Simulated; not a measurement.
# Sn6Yb2, r2SCAN: a self-consistent calculation at fixed positions

Program: an electronic-structure code (development build), plane waves with its own PAW datasets. The cell matches entry 1541075 of the Crystallography Open Database, at 0.983 times its volume per atom.

## Input

Lengths are in Å, energies in eV and positions fractional. Keys for the starting density, mixing and convergence are left out.

```yaml
crystal:
  lattice:
    - [4.65574556, 0.0, 0.0]
    - [0.0, 9.31149112, 0.0]
    - [0.0, 0.0, 4.65574556]
  atoms:
    - { symbol: Sn, position: [0.0, 0.25, 0.5] }
    - { symbol: Sn, position: [0.0, 0.75, 0.5] }
    - { symbol: Sn, position: [0.5, 0.0, 0.5] }
    - { symbol: Sn, position: [0.5, 0.5, 0.5] }
    - { symbol: Sn, position: [0.5, 0.25, 0.0] }
    - { symbol: Sn, position: [0.5, 0.75, 0.0] }
    - { symbol: Yb, position: [0.0, 0.0, 0.0] }
    - { symbol: Yb, position: [0.0, 0.5, 0.0] }
kpoints:
  mp_grid: { grid: [4, 2, 4], shift: [0.5, 0.5, 0.5] }
magnetization:
  spin_polarized: true
scf:
  occupations: { method: gaussian, width: 0.107 }
hamiltonian:
  pseudopotentials: { kind: paw }
  xc: r2scan
basis:
  ecutwfc: 500
```

## Result

- Free energy: -63846.9547 eV per cell, -7980.8693 eV per atom (its zero depends on the PAW datasets)
- Energy extrapolated to zero smearing: -63846.9396 eV per cell
- Valence electrons: 132
- k-points at the start of the run: 3
- Spin: collinear, with every site's spin moment under 0.01 μB

Electrons near each atom are the smooth valence density's integral over a sphere (radii in Å: Sn 1.40, Yb 1.40). The spheres may overlap, only waves up to 11 Å⁻¹ are summed, and the values aren't ionic charges.

| Atom | Electrons |
|---|---|
| Sn 1 | 12.23 |
| Sn 2 | 12.23 |
| Sn 3 | 12.23 |
| Sn 4 | 12.23 |
| Sn 5 | 12.23 |
| Sn 6 | 12.23 |
| Yb 7 | 22.06 |
| Yb 8 | 22.06 |

Long-wave Fourier components of the smooth valence density, as its integral over the cell times exp(-iG·r), in electrons:

| h k l | d, Å | Re | Im |
|---|---|---|---|
| 0 0 1 | 4.656 | 18.3 | 0.00 |
| 0 2 0 | 4.656 | 18.3 | 0.00 |
| 1 0 0 | 4.656 | 18.3 | 0.00 |
| 0 2 1 | 3.292 | 16.9 | 0.00 |
| 0 2 -1 | 3.292 | 16.9 | 0.00 |
| 1 0 1 | 3.292 | 16.9 | 0.00 |
| 1 0 -1 | 3.292 | 16.9 | 0.00 |
| 1 2 0 | 3.292 | 16.9 | 0.00 |
| 1 -2 0 | 3.292 | 16.9 | 0.00 |
| 1 2 1 | 2.688 | 74.7 | 0.00 |
| 1 2 -1 | 2.688 | 74.7 | 0.00 |
| 1 -2 1 | 2.688 | 74.7 | 0.00 |
| 1 -2 -1 | 2.688 | 74.7 | 0.00 |
| 0 0 2 | 2.328 | 65.2 | 0.00 |

This state isn't known to be the ground state.
